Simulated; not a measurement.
# Rh4Sm2, a composed functional: a self-consistent calculation at fixed positions

Program: an electronic-structure code (development build), plane waves with its own PAW datasets. The cell is a known structure type with other elements put in, at an estimated volume. It was generated, and needn't be a real material.

## Input

Lengths are in Å, energies in eV and positions fractional. Keys for the starting density, mixing and convergence are left out.

```yaml
crystal:
  lattice:
    - [0.0, 3.759799, 3.759799]
    - [3.759799, 0.0, 3.759799]
    - [3.759799, 3.759799, 0.0]
  atoms:
    - { symbol: Rh, position: [0.625, 0.625, 0.625] }
    - { symbol: Rh, position: [0.125, 0.625, 0.625] }
    - { symbol: Rh, position: [0.625, 0.625, 0.125] }
    - { symbol: Rh, position: [0.625, 0.125, 0.625] }
    - { symbol: Sm, position: [0.0, 0.0, 0.0] }
    - { symbol: Sm, position: [0.25, 0.25, 0.25] }
kpoints:
  mp_grid: { grid: [4, 4, 4], shift: [0.0, 0.0, 0.0] }
magnetization:
  spin_polarized: false
scf:
  occupations: { method: fermi_dirac, width: 0.0741 }
  lower_state_search: "off"
hamiltonian:
  pseudopotentials: { kind: paw }
  xc: { exchange: rpw86, correlation: lda }
basis:
  ecutwfc: 420
```

## Result

- Free energy: -42737.9560 eV per cell, -7122.9927 eV per atom (its zero depends on the PAW datasets)
- Energy extrapolated to zero smearing: -42737.7014 eV per cell
- Valence electrons: 100
- k-points at the start of the run: 8
- Spin: not polarised

Electrons near each atom are the smooth valence density's integral over a sphere (radii in Å: Rh 1.40, Sm 1.40). The spheres may overlap, only waves up to 11 Å⁻¹ are summed, and the values aren't ionic charges.

| Atom | Electrons |
|---|---|
| Rh 1 | 16.45 |
| Rh 2 | 16.45 |
| Rh 3 | 16.45 |
| Rh 4 | 16.45 |
| Sm 5 | 13.90 |
| Sm 6 | 13.90 |

Long-wave Fourier components of the smooth valence density, as its integral over the cell times exp(-iG·r), in electrons:

| h k l | d, Å | Re | Im |
|---|---|---|---|
| 0 0 1 | 4.341 | -7.60 | 7.60 |
| 0 1 0 | 4.341 | -7.60 | 7.60 |
| 1 0 0 | 4.341 | -7.60 | 7.60 |
| 1 1 1 | 4.341 | -7.60 | -7.60 |
| 0 1 -1 | 2.659 | 15.2 | 0.00 |
| 1 0 -1 | 2.659 | 15.2 | 0.00 |
| 1 1 2 | 2.659 | 15.2 | 0.00 |
| 1 2 1 | 2.659 | 15.2 | 0.00 |
| 1 -1 0 | 2.659 | 15.2 | 0.00 |
| 2 1 1 | 2.659 | 15.2 | 0.00 |
| 0 1 2 | 2.267 | 17.6 | 17.6 |
| 0 2 1 | 2.267 | 17.6 | 17.6 |
| 1 0 2 | 2.267 | 17.6 | 17.6 |
| 1 1 -1 | 2.267 | 17.6 | -17.6 |

A later search on this cell and these settings reached a state 25 meV per atom lower, so the state above isn't the ground state.
